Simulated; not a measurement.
# Eu4Ag4P6, a composed functional: a self-consistent calculation at fixed positions

Program: an electronic-structure code (development build), plane waves with its own PAW datasets. The cell is a known structure type with other elements put in, at an estimated volume. It was generated, and needn't be a real material.

## Input

Lengths are in Å, energies in eV and positions fractional. Keys for the starting density, mixing and convergence are left out.

```yaml
crystal:
  lattice:
    - [0.0, 4.275434, 0.0]
    - [7.888152, -2.137717, 0.0]
    - [-0.84215, 2.137717, -9.516915]
  atoms:
    - { symbol: Eu, position: [0.26879, 0.86694, 0.32936] }
    - { symbol: Eu, position: [0.73121, 0.13306, 0.67064] }
    - { symbol: Eu, position: [0.39372, 0.74016, 0.95272] }
    - { symbol: Eu, position: [0.60628, 0.25984, 0.04728] }
    - { symbol: Ag, position: [0.04587, 0.77647, 0.68473] }
    - { symbol: Ag, position: [0.95413, 0.22353, 0.31527] }
    - { symbol: Ag, position: [0.40805, 0.47457, 0.65847] }
    - { symbol: Ag, position: [0.59195, 0.52543, 0.34153] }
    - { symbol: P, position: [0.08043, 0.04242, 0.88156] }
    - { symbol: P, position: [0.91957, 0.95758, 0.11844] }
    - { symbol: P, position: [0.15973, 0.50411, 0.18465] }
    - { symbol: P, position: [0.84027, 0.49589, 0.81535] }
    - { symbol: P, position: [0.37301, 0.21705, 0.47103] }
    - { symbol: P, position: [0.62699, 0.78295, 0.52897] }
kpoints:
  mp_grid: { grid: [5, 3, 2], shift: [0.5, 0.5, 0.5] }
magnetization:
  spin_polarized: false
scf:
  occupations: { method: fermi_dirac }
  lower_state_search: standard
hamiltonian:
  pseudopotentials: { kind: paw }
  xc: { exchange: r2scan, correlation: pbesol }
basis:
  ecutwfc: 500
```

## Result

- Free energy: -70168.8287 eV per cell, -5012.0592 eV per atom (its zero depends on the PAW datasets)
- Energy extrapolated to zero smearing: -70168.6978 eV per cell
- Valence electrons: 174
- k-points at the start of the run: 15
- Spin: not polarised

Electrons near each atom are the smooth valence density's integral over a sphere (radii in Å: Eu 1.40, Ag 1.40, P 1.39). The spheres may overlap, only waves up to 11 Å⁻¹ are summed, and the values aren't ionic charges.

| Atom | Electrons |
|---|---|
| Eu 1 | 14.60 |
| Eu 2 | 14.60 |
| Eu 3 | 14.59 |
| Eu 4 | 14.59 |
| Ag 5 | 18.11 |
| Ag 6 | 18.11 |
| Ag 7 | 18.08 |
| Ag 8 | 18.08 |
| P 9 | 4.50 |
| P 10 | 4.50 |
| P 11 | 4.53 |
| P 12 | 4.53 |
| P 13 | 4.56 |
| P 14 | 4.56 |

Long-wave Fourier components of the smooth valence density, as its integral over the cell times exp(-iG·r), in electrons:

| h k l | d, Å | Re | Im |
|---|---|---|---|
| 0 0 1 | 9.517 | -17.9 | 0.00 |
| 0 1 0 | 7.857 | -9.33 | 0.00 |
| 0 1 -1 | 6.340 | 21.8 | 0.00 |
| 0 1 1 | 5.813 | -9.80 | 0.00 |
| 0 0 2 | 4.758 | -25.0 | 0.00 |
| 0 1 -2 | 4.239 | 12.0 | 0.00 |
| 1 0 0 | 4.051 | -13.6 | 0.00 |
| 1 -1 1 | 4.051 | -13.6 | 0.00 |
| 1 -1 0 | 4.013 | -3.53 | 0.00 |
| 1 0 1 | 4.013 | -3.53 | 0.00 |
| 0 2 0 | 3.929 | -20.0 | 0.00 |
| 0 1 2 | 3.920 | -2.55 | 0.00 |
| 0 2 -1 | 3.750 | -19.5 | 0.00 |
| 0 2 1 | 3.524 | -9.18 | 0.00 |

This state isn't known to be the ground state.
